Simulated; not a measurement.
# PdYbTbSi2Ag2, r2SCAN +U: a self-consistent calculation at fixed positions

Program: an electronic-structure code (development build), plane waves with its own PAW datasets. The cell is a stack of two films. It was generated, and needn't be a real material.

## Input

Lengths are in Å, energies in eV and positions fractional. Keys for the starting density, mixing and convergence are left out.

```yaml
crystal:
  lattice:
    - [3.772778, -0.02249, -0.024714]
    - [0.026724, -4.398352, 0.072941]
    - [-0.053486, -0.132853, 8.31821]
  atoms:
    - { symbol: Pd, position: [0.115479, 0.538935, 0.13526], spin: 1.0 }
    - { symbol: Yb, position: [0.624051, 0.095031, 0.144624], spin: 1.0 }
    - { symbol: Tb, position: [0.494794, 0.541441, 0.883982], spin: -6.0 }
    - { symbol: Si, position: [0.495516, 0.577198, 0.378159] }
    - { symbol: Si, position: [0.001029, 0.043536, 0.778649] }
    - { symbol: Ag, position: [0.473408, 0.020661, 0.549731] }
    - { symbol: Ag, position: [0.980787, 0.554015, 0.562622] }
kpoints:
  mp_grid: { grid: [5, 4, 2], shift: [0.0, 0.5, 0.0] }
magnetization:
  spin_polarized: true
scf:
  occupations: { method: fermi_dirac }
hamiltonian:
  pseudopotentials: { kind: paw }
  xc: r2scan
  hubbard:
    projectors: all-electron-ortho-atomic
    sites:
      - { species: Pd, l: d, u_eff: 2.7 }
      - { species: Tb, l: f, u_eff: 2.24 }
      - { species: Yb, l: f, u_eff: 3.64 }
basis:
  ecutwfc: 500
```

## Result

- Free energy: -47234.1726 eV per cell, -6747.7389 eV per atom (its zero depends on the PAW datasets)
- Energy extrapolated to zero smearing: -47234.1109 eV per cell
- Valence electrons: 107
- k-points at the start of the run: 20
- Spin: collinear
- Total spin moment of the cell: about -6.2 μB

Electrons near each atom are the smooth valence density's integral over a sphere (radii in Å: Pd 1.40, Yb 1.40, Tb 1.40, Si 1.40, Ag 1.40). The spheres may overlap, only waves up to 11 Å⁻¹ are summed, and the values aren't ionic charges. The spin moments are the program's own, from other spheres that don't overlap.

| Atom | Electrons | Spin moment, μB |
|---|---|---|
| Pd 1 | 17.63 | 0.01 |
| Yb 2 | 22.24 | -0.01 |
| Tb 3 | 16.85 | -6.03 |
| Si 4 | 3.51 | 0.00 |
| Si 5 | 3.22 | 0.03 |
| Ag 6 | 18.22 | 0.00 |
| Ag 7 | 18.29 | 0.00 |

Long-wave Fourier components of the smooth valence density, as its integral over the cell times exp(-iG·r), in electrons:

| h k l | d, Å | Re | Im |
|---|---|---|---|
| 0 0 1 | 8.314 | 2.70 | -5.51 |
| 0 1 0 | 4.396 | -11.1 | -0.20 |
| 0 0 2 | 4.157 | 16.2 | -35.5 |
| 0 1 1 | 3.940 | -17.2 | -13.9 |
| 0 1 -1 | 3.835 | -0.41 | 3.68 |
| 1 0 0 | 3.772 | -16.2 | 2.79 |
| 1 0 -1 | 3.453 | -12.8 | 4.39 |
| 1 0 1 | 3.418 | -5.37 | 0.33 |
| 0 1 2 | 3.071 | -10.1 | -8.33 |
| 0 1 -2 | 2.973 | 5.11 | 16.4 |
| 1 1 0 | 2.881 | -21.2 | 24.2 |
| 1 -1 0 | 2.846 | -36.0 | 3.02 |
| 1 0 -2 | 2.812 | -5.12 | 7.64 |
| 1 0 2 | 2.775 | 2.38 | -12.2 |

This state isn't known to be the ground state. An open f shell has many self-consistent states, and a run often ends in a higher one.
